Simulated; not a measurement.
# Pb4O4H4I4, r2SCAN: a self-consistent calculation at fixed positions

Program: an electronic-structure code (development build), plane waves with its own PAW datasets. The cell is strained, with displaced atoms. It was generated, and needn't be a real material.

## Input

Lengths are in Å, energies in eV and positions fractional. Keys for the starting density, mixing and convergence are left out.

```yaml
crystal:
  lattice:
    - [7.852026, -0.024041, 0.008366]
    - [-0.012938, 4.056947, 0.111824]
    - [0.011197, 0.278116, 10.344251]
  atoms:
    - { symbol: Pb, position: [0.822562, 0.249701, 0.580258] }
    - { symbol: Pb, position: [0.681127, 0.759394, 0.078825] }
    - { symbol: Pb, position: [0.318987, 0.24233, 0.916384] }
    - { symbol: Pb, position: [0.182393, 0.754799, 0.418577] }
    - { symbol: O, position: [0.882669, 0.753474, 0.475237] }
    - { symbol: O, position: [0.619295, 0.250068, 0.97548] }
    - { symbol: O, position: [0.380575, 0.751693, 0.025468] }
    - { symbol: O, position: [0.120395, 0.24058, 0.5271] }
    - { symbol: H, position: [0.763705, 0.752987, 0.410567] }
    - { symbol: H, position: [0.742734, 0.250599, 0.911209] }
    - { symbol: H, position: [0.256849, 0.75742, 0.091651] }
    - { symbol: H, position: [0.237406, 0.245024, 0.587118] }
    - { symbol: I, position: [0.548216, 0.25272, 0.320896] }
    - { symbol: I, position: [0.947949, 0.745622, 0.821035] }
    - { symbol: I, position: [0.045491, 0.247372, 0.180026] }
    - { symbol: I, position: [0.452446, 0.75086, 0.67855] }
kpoints:
  mp_grid: { grid: [3, 5, 2], shift: [0.5, 0.0, 0.5] }
magnetization:
  spin_polarized: false
scf:
  occupations: { method: cold, width: 0.011 }
  lower_state_search: "off"
hamiltonian:
  pseudopotentials: { kind: paw }
  xc: r2scan
basis:
  ecutwfc: 500
```

## Result

- Free energy: -80137.0047 eV per cell, -5008.5628 eV per atom (its zero depends on the PAW datasets)
- Energy extrapolated to zero smearing: -80137.0047 eV per cell
- Valence electrons: 152
- k-points at the start of the run: 15
- Spin: not polarised

Electrons near each atom are the smooth valence density's integral over a sphere (radii in Å: Pb 1.40, O 0.95, H 0.66, I 1.40). The spheres may overlap, only waves up to 11 Å⁻¹ are summed, and the values aren't ionic charges.

| Atom | Electrons |
|---|---|
| Pb 1 | 11.87 |
| Pb 2 | 11.88 |
| Pb 3 | 11.86 |
| Pb 4 | 11.86 |
| O 5 | 5.72 |
| O 6 | 5.71 |
| O 7 | 5.69 |
| O 8 | 5.75 |
| H 9 | 0.69 |
| H 10 | 0.66 |
| H 11 | 0.64 |
| H 12 | 0.75 |
| I 13 | 15.13 |
| I 14 | 15.13 |
| I 15 | 15.13 |
| I 16 | 15.13 |

Long-wave Fourier components of the smooth valence density, as the integral over the cell of the density times exp(-iG·r), in electrons:

| h k l | d, Å | Re | Im |
|---|---|---|---|
| 0 0 1 | 10.333 | -0.15 | 0.21 |
| 1 0 0 | 7.852 | 0.18 | 0.43 |
| 1 0 1 | 6.259 | -9.38 | 0.47 |
| 1 0 -1 | 6.244 | -9.27 | 0.74 |
| 0 0 2 | 5.166 | 9.56 | 0.25 |
| 1 0 2 | 4.321 | 11.6 | -0.19 |
| 1 0 -2 | 4.311 | -11.6 | 0.48 |
| 0 1 0 | 4.052 | 1.55 | -0.01 |
| 2 0 0 | 3.926 | 15.4 | 1.11 |
| 0 1 1 | 3.844 | -21.2 | -0.20 |
| 0 1 -1 | 3.705 | 21.2 | 0.55 |
| 2 0 1 | 3.673 | -34.6 | -0.46 |
| 2 0 -1 | 3.667 | 33.8 | 0.39 |
| 1 -1 0 | 3.610 | 0.15 | -0.25 |

This state isn't known to be the ground state.
